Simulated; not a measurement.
# Co2TaGa, r2SCAN with spin-orbit coupling: a self-consistent calculation at fixed positions

Program: an electronic-structure code (development build), plane waves with its own PAW datasets. The cell is a known structure type with other elements put in, at an estimated volume. It was generated, and needn't be a real material.

## Input

Lengths are in Å, energies in eV and positions fractional. Keys for the starting density, mixing and convergence are left out.

```yaml
crystal:
  lattice:
    - [0.0, 2.960037, 2.960037]
    - [2.960037, 0.0, 2.960037]
    - [2.960037, 2.960037, 0.0]
  atoms:
    - { symbol: Co, position: [0.25, 0.25, 0.25], spin: 3, spin_axis: [-0.57475, 0.80502, 0.14699] }
    - { symbol: Co, position: [0.75, 0.75, 0.75], spin: 3, spin_axis: [-0.57475, 0.80502, 0.14699] }
    - { symbol: Ta, position: [0.5, 0.5, 0.5] }
    - { symbol: Ga, position: [0.0, 0.0, 0.0] }
kpoints:
  mp_grid: { grid: [5, 5, 5], shift: [0.0, 0.0, 0.0] }
magnetization:
  noncollinear: true
  spin_orbit: true
scf:
  occupations: { method: fermi_dirac }
hamiltonian:
  pseudopotentials: { kind: paw_fr }
  xc: r2scan
basis:
  ecutwfc: 500
```

## Result

- Free energy: -23970.0774 eV per cell, -5992.5194 eV per atom (its zero depends on the PAW datasets)
- Energy extrapolated to zero smearing: -23970.0694 eV per cell
- Valence electrons: 60
- k-points at the start of the run: 63
- Spin: spinor wavefunctions
- Total spin moment of the cell: about (-1.1, 1.6, 0.3) μB

Electrons near each atom are the smooth valence density's integral over a sphere (radii in Å: Co 1.39, Ta 1.40, Ga 1.40). The spheres may overlap, only waves up to 11 Å⁻¹ are summed, and the values aren't ionic charges. The spin moments are the program's own, under a smooth weight round each atom that overlaps its neighbours', so an atom can show some of a neighbour's spin and they needn't add up to the total.

| Atom | Electrons | Spin moment (x, y, z), μB |
|---|---|---|
| Co 1 | 17.15 | -0.63, 0.88, 0.16 |
| Co 2 | 17.15 | -0.63, 0.88, 0.16 |
| Ta 3 | 11.47 | 0.06, -0.08, -0.01 |
| Ga 4 | 12.70 | 0.00, 0.00, 0.00 |

Long-wave Fourier components of the smooth valence density, as the integral over the cell of the density times exp(-iG·r), in electrons:

| h k l | d, Å | Re | Im |
|---|---|---|---|
| 0 0 1 | 3.418 | 2.20 | 0.00 |
| 0 1 0 | 3.418 | 2.20 | 0.00 |
| 1 0 0 | 3.418 | 2.20 | 0.00 |
| 1 1 1 | 3.418 | 2.20 | 0.00 |
| 0 1 1 | 2.960 | -9.62 | 0.00 |
| 1 0 1 | 2.960 | -9.62 | 0.00 |
| 1 1 0 | 2.960 | -9.62 | 0.00 |
| 0 1 -1 | 2.093 | 30.7 | 0.00 |
| 1 0 -1 | 2.093 | 30.7 | 0.00 |
| 1 1 2 | 2.093 | 30.7 | 0.00 |
| 1 2 1 | 2.093 | 30.7 | 0.00 |
| 1 -1 0 | 2.093 | 30.7 | 0.00 |
| 2 1 1 | 2.093 | 30.7 | 0.00 |
| 1 1 -1 | 1.785 | 3.67 | 0.00 |

This state isn't known to be the ground state.
